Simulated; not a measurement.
# BaYOs2O5, PBE: a self-consistent calculation at fixed positions

Program: an electronic-structure code (development build), plane waves with its own PAW datasets. The cell is a known structure type with other elements put in, then strained and with its atoms displaced. It was generated, and needn't be a real material.

## Input

Lengths are in Å, energies in eV and positions fractional. Keys for the starting density, mixing and convergence are left out.

```yaml
crystal:
  lattice:
    - [3.915915, 0.034687, -0.03121]
    - [0.034687, 4.04099, 0.001091]
    - [-0.060158, 0.002103, 7.770539]
  atoms:
    - { symbol: Ba, position: [0.999456, 0.995074, 0.010822] }
    - { symbol: "Y", position: [0.002223, 0.960911, 0.487521] }
    - { symbol: Os, position: [0.527098, 0.489895, 0.24365] }
    - { symbol: Os, position: [0.4813, 0.486505, 0.743285] }
    - { symbol: O, position: [0.517589, 0.486772, 0.002831] }
    - { symbol: O, position: [0.019196, 0.50262, 0.306697] }
    - { symbol: O, position: [0.497587, 0.004301, 0.319167] }
    - { symbol: O, position: [0.994076, 0.516988, 0.68521] }
    - { symbol: O, position: [0.493131, 0.016599, 0.673585] }
kpoints:
  mp_grid: { grid: [5, 5, 3], shift: [0.5, 0.0, 0.5] }
magnetization:
  spin_polarized: false
scf:
  occupations: { method: fermi_dirac }
  lower_state_search: "off"
hamiltonian:
  pseudopotentials: { kind: paw }
  xc: pbe
basis:
  ecutwfc: 420
```

## Result

- Free energy: -35404.5256 eV per cell, -3933.8362 eV per atom (its zero depends on the PAW datasets)
- Energy extrapolated to zero smearing: -35404.4175 eV per cell
- Valence electrons: 83
- k-points at the start of the run: 38
- Spin: not polarised

Electrons near each atom are the smooth valence density's integral over a sphere (radii in Å: Ba 1.40, Y 1.40, Os 1.40, O 0.95). The spheres may overlap, only waves up to 11 Å⁻¹ are summed, and the values aren't ionic charges.

| Atom | Electrons |
|---|---|
| Ba 1 | 7.43 |
| Y 2 | 8.88 |
| Os 3 | 15.37 |
| Os 4 | 15.17 |
| O 5 | 5.78 |
| O 6 | 5.76 |
| O 7 | 5.70 |
| O 8 | 5.74 |
| O 9 | 5.70 |

Long-wave Fourier components of the smooth valence density, as its integral over the cell times exp(-iG·r), in electrons:

| h k l | d, Å | Re | Im |
|---|---|---|---|
| 0 0 1 | 7.770 | -4.97 | -1.63 |
| 0 1 0 | 4.040 | -15.9 | -0.28 |
| 1 0 0 | 3.915 | -15.5 | 0.35 |
| 0 0 2 | 3.885 | -19.0 | -2.31 |
| 0 1 1 | 3.586 | -6.79 | -2.46 |
| 0 1 -1 | 3.584 | -7.33 | -1.10 |
| 1 0 -1 | 3.519 | -8.20 | 1.76 |
| 1 0 1 | 3.474 | -3.41 | 0.28 |
| 1 1 0 | 2.837 | 11.9 | 3.15 |
| 0 1 2 | 2.801 | 20.7 | 4.05 |
| 0 1 -2 | 2.799 | 21.2 | 0.18 |
| 1 -1 0 | 2.788 | 11.4 | -4.80 |
| 1 0 -2 | 2.780 | 18.5 | -1.37 |
| 1 0 2 | 2.736 | 19.0 | 2.15 |

This state isn't known to be the ground state.
